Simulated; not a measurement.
# PbO14Cr2AuSn2P2H2, a composed functional: a self-consistent calculation at fixed positions

Program: an electronic-structure code (development build), plane waves with its own PAW datasets. The cell is a stack of two films. It was generated, and needn't be a real material.

## Input

Lengths are in Å, energies in eV and positions fractional. Keys for the starting density, mixing and convergence are left out.

```yaml
crystal:
  lattice:
    - [5.698876, -0.00738, 0.004093]
    - [2.639528, 6.611182, 0.004985]
    - [0.006767, 0.004395, 9.404442]
  atoms:
    - { symbol: Pb, position: [0.978152, 0.01193, 0.062799] }
    - { symbol: O, position: [0.698603, 0.10369, 0.359142] }
    - { symbol: O, position: [0.484598, 0.22194, 0.125516] }
    - { symbol: O, position: [0.236991, 0.003433, 0.268309] }
    - { symbol: O, position: [0.188426, 0.358785, 0.367723] }
    - { symbol: Cr, position: [0.406069, 0.183051, 0.257042] }
    - { symbol: O, position: [0.802147, 0.786496, 0.186144] }
    - { symbol: O, position: [0.93243, 0.388932, 0.080411] }
    - { symbol: O, position: [0.379992, 0.690244, 0.07457] }
    - { symbol: O, position: [0.614604, 0.523069, 0.298594] }
    - { symbol: Au, position: [0.129732, 0.759043, 0.395194] }
    - { symbol: Cr, position: [0.725625, 0.590837, 0.172715] }
    - { symbol: Sn, position: [0.206849, 0.212875, 0.757905] }
    - { symbol: Sn, position: [0.537202, 0.632732, 0.679618] }
    - { symbol: P, position: [0.943576, 0.137421, 0.483834] }
    - { symbol: P, position: [0.054079, 0.745579, 0.889588] }
    - { symbol: O, position: [0.960199, 0.212215, 0.971284] }
    - { symbol: O, position: [0.224439, 0.795461, 0.775807] }
    - { symbol: O, position: [0.583352, 0.436434, 0.844495] }
    - { symbol: O, position: [0.038595, 0.562903, 0.808371] }
    - { symbol: O, position: [0.941728, 0.27211, 0.600838] }
    - { symbol: O, position: [0.369421, 0.474667, 0.540317] }
    - { symbol: H, position: [0.82757, 0.008059, 0.541062] }
    - { symbol: H, position: [0.820203, 0.880184, 0.885848] }
kpoints:
  mp_grid: { grid: [4, 3, 2], shift: [0.0, 0.0, 0.5] }
magnetization:
  spin_polarized: false
scf:
  occupations: { method: fermi_dirac, width: 0.0467 }
  lower_state_search: "off"
hamiltonian:
  pseudopotentials: { kind: paw }
  xc: { exchange: r2scan, correlation: pbesol }
basis:
  ecutwfc: 500
```

## Result

- Free energy: -53484.9780 eV per cell, -2228.5408 eV per atom (its zero depends on the PAW datasets)
- Energy extrapolated to zero smearing: -53484.9366 eV per cell
- Valence electrons: 185
- k-points at the start of the run: 12
- Spin: not polarised

Electrons near each atom are the smooth valence density's integral over a sphere (radii in Å: Pb 1.40, O 0.95, Cr 1.40, Au 1.40, Sn 1.40, P 1.39, H 0.66). The spheres may overlap, only waves up to 11 Å⁻¹ are summed, and the values aren't ionic charges.

| Atom | Electrons |
|---|---|
| Pb 1 | 12.95 |
| O 2 | 5.67 |
| O 3 | 6.23 |
| O 4 | 5.59 |
| O 5 | 5.55 |
| Cr 6 | 16.64 |
| O 7 | 5.77 |
| O 8 | 5.69 |
| O 9 | 5.45 |
| O 10 | 5.85 |
| Au 11 | 17.54 |
| Cr 12 | 16.43 |
| Sn 13 | 11.97 |
| Sn 14 | 12.35 |
| P 15 | 6.43 |
| P 16 | 7.29 |
| O 17 | 6.00 |
| O 18 | 5.97 |
| O 19 | 5.49 |
| O 20 | 5.86 |
| O 21 | 6.02 |
| O 22 | 5.44 |
| H 23 | 0.77 |
| H 24 | 0.88 |

Long-wave Fourier components of the smooth valence density, as its integral over the cell times exp(-iG·r), in electrons:

| h k l | d, Å | Re | Im |
|---|---|---|---|
| 0 0 1 | 9.404 | 5.41 | -26.1 |
| 0 1 0 | 6.615 | -11.4 | -1.80 |
| 0 1 1 | 5.413 | 4.71 | -17.2 |
| 0 1 -1 | 5.408 | 3.53 | 10.5 |
| 1 0 0 | 5.295 | 11.2 | -15.1 |
| 1 1 0 | 5.170 | 18.4 | -11.1 |
| 0 0 2 | 4.702 | -28.3 | -2.54 |
| 1 0 1 | 4.616 | 18.0 | 21.1 |
| 1 0 -1 | 4.612 | -4.08 | 10.2 |
| 1 1 1 | 4.534 | 8.60 | -4.24 |
| 1 1 -1 | 4.527 | -18.3 | -21.8 |
| 0 1 2 | 3.834 | 3.94 | 5.44 |
| 0 1 -2 | 3.831 | 9.09 | -7.18 |
| 1 -1 0 | 3.544 | 21.5 | -13.8 |

This state isn't known to be the ground state.
